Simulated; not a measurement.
# Ti2Ga2Dy2, PBE: a self-consistent calculation at fixed positions

Program: an electronic-structure code (development build), plane waves with its own PAW datasets. The cell is a known structure type with other elements put in, at an estimated volume. It was generated, and needn't be a real material.

## Input

Lengths are in Å, energies in eV and positions fractional. Keys for the starting density, mixing and convergence are left out.

```yaml
crystal:
  lattice:
    - [3.993666, 0.0, 0.0]
    - [0.0, 3.993666, 0.0]
    - [0.0, 0.0, 7.529951]
  atoms:
    - { symbol: Ti, position: [0.75, 0.25, 0.0] }
    - { symbol: Ti, position: [0.25, 0.75, 0.0] }
    - { symbol: Ga, position: [0.25, 0.25, 0.259] }
    - { symbol: Ga, position: [0.75, 0.75, 0.741] }
    - { symbol: Dy, position: [0.25, 0.25, 0.656] }
    - { symbol: Dy, position: [0.75, 0.75, 0.344] }
kpoints:
  mp_grid: { grid: [5, 5, 3], shift: [0.5, 0.5, 0.5] }
magnetization:
  spin_polarized: false
scf:
  occupations: { method: fermi_dirac }
  lower_state_search: "off"
hamiltonian:
  pseudopotentials: { kind: paw }
  xc: pbe
basis:
  ecutwfc: 420
```

## Result

- Free energy: -33770.7109 eV per cell, -5628.4518 eV per atom (its zero depends on the PAW datasets)
- Energy extrapolated to zero smearing: -33769.9165 eV per cell
- Valence electrons: 90
- k-points at the start of the run: 12
- Spin: not polarised

Electrons near each atom are the smooth valence density's integral over a sphere (radii in Å: Ti 1.40, Ga 1.40, Dy 1.40). The spheres may overlap, only waves up to 11 Å⁻¹ are summed, and the values aren't ionic charges.

| Atom | Electrons |
|---|---|
| Ti 1 | 10.89 |
| Ti 2 | 10.89 |
| Ga 3 | 12.31 |
| Ga 4 | 12.31 |
| Dy 5 | 17.97 |
| Dy 6 | 17.97 |

Long-wave Fourier components of the smooth valence density, as its integral over the cell times exp(-iG·r), in electrons:

| h k l | d, Å | Re | Im |
|---|---|---|---|
| 0 0 1 | 7.530 | 0.18 | 0.00 |
| 0 0 2 | 3.765 | -14.4 | 0.00 |
| 0 1 1 | 3.528 | 3.57 | 0.00 |
| 0 1 -1 | 3.528 | -3.57 | 0.00 |
| 1 0 1 | 3.528 | 3.57 | 0.00 |
| 1 0 -1 | 3.528 | -3.57 | 0.00 |
| 1 1 0 | 2.824 | -28.0 | 0.00 |
| 1 -1 0 | 2.824 | 28.0 | 0.00 |
| 0 1 2 | 2.740 | -19.9 | 0.00 |
| 0 1 -2 | 2.740 | 19.9 | 0.00 |
| 1 0 2 | 2.740 | -19.9 | 0.00 |
| 1 0 -2 | 2.740 | 19.9 | 0.00 |
| 1 1 1 | 2.644 | 26.8 | 0.00 |
| 1 1 -1 | 2.644 | 26.8 | 0.00 |

This state isn't known to be the ground state.
